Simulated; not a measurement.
# Er2Si2, HSE06: a self-consistent calculation at fixed positions

Program: an electronic-structure code (development build), plane waves with its own PAW datasets. The cell matches entry 2310466 of the Crystallography Open Database, at 0.996 times its volume per atom.

## Input

Lengths are in Å, energies in eV and positions fractional. Keys for the starting density, mixing and convergence are left out.

```yaml
crystal:
  lattice:
    - [2.0918719, 5.16727306, 0.0]
    - [2.0918719, -5.16727306, 0.0]
    - [0.0, 0.0, -3.77435597]
  atoms:
    - { symbol: Er, position: [0.1401, 0.8599, 0.75], spin: 3.0 }
    - { symbol: Er, position: [0.8599, 0.1401, 0.25], spin: 3.0 }
    - { symbol: Si, position: [0.4326, 0.5674, 0.75] }
    - { symbol: Si, position: [0.5674, 0.4326, 0.25] }
kpoints:
  mp_grid: { grid: [5, 5, 5], shift: [0, 0, 0] }
magnetization:
  spin_polarized: true
scf:
  occupations: { method: fermi_dirac, width: 0.0136 }
hamiltonian:
  pseudopotentials: { kind: paw }
  xc: hse06
basis:
  ecutwfc: 420
```

## Result

- Free energy: -25450.4386 eV per cell, -6362.6097 eV per atom (its zero depends on the PAW datasets)
- Energy extrapolated to zero smearing: -25450.4381 eV per cell
- Valence electrons: 52
- k-points at the start of the run: 27
- Spin: collinear
- Total spin moment of the cell: about 6.4 μB

Electrons near each atom are the smooth valence density's integral over a sphere (radii in Å: Er 1.40, Si 1.40). The spheres may overlap, only waves up to 11 Å⁻¹ are summed, and the values aren't ionic charges. The spin moments are the program's own, from other spheres that don't overlap.

| Atom | Electrons | Spin moment, μB |
|---|---|---|
| Er 1 | 19.88 | 3.08 |
| Er 2 | 19.88 | 3.08 |
| Si 3 | 3.65 | -0.01 |
| Si 4 | 3.65 | -0.01 |

Long-wave Fourier components of the smooth valence density, as its integral over the cell times exp(-iG·r), in electrons:

| h k l | d, Å | Re | Im |
|---|---|---|---|
| 1 -1 0 | 5.167 | -3.48 | 0.00 |
| 0 1 0 | 3.878 | 17.7 | 0.00 |
| 1 0 0 | 3.878 | 17.7 | 0.00 |
| 1 -1 1 | 3.048 | 26.6 | 0.00 |
| 1 -1 -1 | 3.048 | -26.6 | 0.00 |
| 0 1 1 | 2.705 | -21.1 | 0.00 |
| 0 1 -1 | 2.705 | 21.1 | 0.00 |
| 1 0 1 | 2.705 | 21.1 | 0.00 |
| 1 0 -1 | 2.705 | -21.1 | 0.00 |
| 1 -2 0 | 2.659 | -23.4 | 0.00 |
| 2 -1 0 | 2.659 | -23.4 | 0.00 |
| 2 -2 0 | 2.584 | -24.1 | 0.00 |
| 1 -2 1 | 2.174 | 10.9 | 0.00 |
| 1 -2 -1 | 2.174 | -10.9 | 0.00 |

This state isn't known to be the ground state. A hybrid can settle in a wrong state on a partly filled d or f shell, so these values are doubtful.
